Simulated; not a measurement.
# Be2Li2P2, PBE: a self-consistent calculation at fixed positions

Program: an electronic-structure code (development build), plane waves with its own PAW datasets. The cell is strained, with displaced atoms. It was generated, and needn't be a real material.

## Input

Lengths are in Å, energies in eV and positions fractional. Keys for the starting density, mixing and convergence are left out.

```yaml
crystal:
  lattice:
    - [3.654066, -0.006082, 0.004681]
    - [-0.006082, 3.67914, 0.055535]
    - [0.007806, 0.092614, 6.075234]
  atoms:
    - { symbol: Be, position: [0.950705, 0.974257, 0.975669] }
    - { symbol: Be, position: [0.502051, 0.443553, 0.983578] }
    - { symbol: Li, position: [0.514378, 0.006501, 0.640887] }
    - { symbol: Li, position: [0.019328, 0.482885, 0.346416] }
    - { symbol: P, position: [0.499537, 0.008313, 0.220896] }
    - { symbol: P, position: [0.022387, 0.530286, 0.779194] }
kpoints:
  mp_grid: { grid: [5, 5, 3], shift: [0.0, 0.5, 0.0] }
magnetization:
  spin_polarized: false
scf:
  occupations: { method: fermi_dirac }
  lower_state_search: "off"
hamiltonian:
  pseudopotentials: { kind: paw }
  xc: pbe
basis:
  ecutwfc: 420
```

## Result

- Free energy: -2109.3865 eV per cell, -351.5644 eV per atom (its zero depends on the PAW datasets)
- Energy extrapolated to zero smearing: -2109.3862 eV per cell
- Valence electrons: 20
- k-points at the start of the run: 38
- Spin: not polarised

Electrons near each atom are the smooth valence density's integral over a sphere (radii in Å: Be 1.31, Li 1.40, P 1.39). The spheres may overlap, only waves up to 11 Å⁻¹ are summed, and the values aren't ionic charges.

| Atom | Electrons |
|---|---|
| Be 1 | 2.15 |
| Be 2 | 2.16 |
| Li 3 | 2.74 |
| Li 4 | 2.71 |
| P 5 | 4.65 |
| P 6 | 4.78 |

Long-wave Fourier components of the smooth valence density, as the integral over the cell of the density times exp(-iG·r), in electrons:

| h k l | d, Å | Re | Im |
|---|---|---|---|
| 0 0 1 | 6.073 | 1.33 | 0.20 |
| 0 1 0 | 3.678 | 0.08 | -0.10 |
| 1 0 0 | 3.654 | -0.06 | -0.15 |
| 0 1 1 | 3.189 | -0.71 | -0.95 |
| 1 0 1 | 3.135 | 0.00 | 1.17 |
| 1 0 -1 | 3.127 | 0.16 | -0.84 |
| 0 1 -1 | 3.104 | 0.51 | 0.94 |
| 0 0 2 | 3.037 | -3.45 | 0.20 |
| 1 -1 0 | 2.597 | -5.19 | 0.24 |
| 1 1 0 | 2.588 | -5.14 | 1.08 |
| 1 -1 -1 | 2.405 | 1.84 | -0.45 |
| 1 1 1 | 2.401 | 1.64 | 0.35 |
| 0 1 2 | 2.377 | 0.23 | -3.85 |
| 1 -1 1 | 2.371 | 2.29 | -0.25 |

This state isn't known to be the ground state.
